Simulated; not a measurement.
# In4S8, a composed functional: a self-consistent calculation at fixed positions

Program: an electronic-structure code (development build), plane waves with its own PAW datasets. The cell is a known structure type with other elements put in, then strained and with its atoms displaced. It was generated, and needn't be a real material.

## Input

Lengths are in Å, energies in eV and positions fractional. Keys for the starting density, mixing and convergence are left out.

```yaml
crystal:
  lattice:
    - [6.005714, 0.011809, -0.037473]
    - [0.011809, 5.92774, -0.004193]
    - [-0.037473, -0.004193, 6.038091]
  atoms:
    - { symbol: In, position: [0.024353, 0.982846, 0.973505] }
    - { symbol: In, position: [0.503284, 0.975104, 0.481412] }
    - { symbol: In, position: [0.488678, 0.504446, 0.009184] }
    - { symbol: In, position: [0.962713, 0.520517, 0.491702] }
    - { symbol: S, position: [0.381759, 0.35593, 0.380716] }
    - { symbol: S, position: [0.069352, 0.639373, 0.902232] }
    - { symbol: S, position: [0.862718, 0.090218, 0.625595] }
    - { symbol: S, position: [0.61907, 0.863803, 0.16526] }
    - { symbol: S, position: [0.681547, 0.609359, 0.594778] }
    - { symbol: S, position: [0.930414, 0.35236, 0.06784] }
    - { symbol: S, position: [0.161874, 0.911912, 0.374177] }
    - { symbol: S, position: [0.413025, 0.161607, 0.922303] }
kpoints:
  mp_grid: { grid: [3, 3, 3], shift: [0.5, 0.5, 0.5] }
magnetization:
  spin_polarized: false
scf:
  occupations: { method: fermi_dirac, width: 0.0444 }
  lower_state_search: "off"
hamiltonian:
  pseudopotentials: { kind: paw }
  xc: { exchange: { slater: 0.31, pbe: 0.69 }, correlation: pbesol }
basis:
  ecutwfc: 420
```

## Result

- Free energy: -29293.4441 eV per cell, -2441.1203 eV per atom (its zero depends on the PAW datasets)
- Energy extrapolated to zero smearing: -29293.4185 eV per cell
- Valence electrons: 100
- k-points at the start of the run: 14
- Spin: not polarised

Electrons near each atom are the smooth valence density's integral over a sphere (radii in Å: In 1.40, S 1.32). The spheres may overlap, only waves up to 11 Å⁻¹ are summed, and the values aren't ionic charges.

| Atom | Electrons |
|---|---|
| In 1 | 12.04 |
| In 2 | 12.16 |
| In 3 | 11.78 |
| In 4 | 12.07 |
| S 5 | 5.33 |
| S 6 | 5.72 |
| S 7 | 5.40 |
| S 8 | 5.58 |
| S 9 | 6.02 |
| S 10 | 5.48 |
| S 11 | 5.50 |
| S 12 | 5.51 |

Long-wave Fourier components of the smooth valence density, as its integral over the cell times exp(-iG·r), in electrons:

| h k l | d, Å | Re | Im |
|---|---|---|---|
| 0 0 1 | 6.038 | 0.58 | -2.41 |
| 1 0 0 | 6.005 | 0.67 | 1.82 |
| 0 1 0 | 5.928 | 1.15 | 3.13 |
| 1 0 -1 | 4.285 | 5.16 | -11.3 |
| 0 1 -1 | 4.233 | -2.22 | -2.77 |
| 1 0 1 | 4.232 | -1.31 | 0.05 |
| 1 1 0 | 4.227 | -3.20 | -1.43 |
| 0 1 1 | 4.227 | -0.71 | -3.40 |
| 1 -1 0 | 4.210 | 1.65 | -5.52 |
| 1 1 -1 | 3.479 | 26.6 | 0.03 |
| 1 -1 -1 | 3.466 | 20.4 | -0.59 |
| 1 1 1 | 3.447 | 22.5 | 6.81 |
| 1 -1 1 | 3.441 | 24.5 | 2.24 |
| 0 0 2 | 3.019 | 33.4 | 4.66 |

This state isn't known to be the ground state.
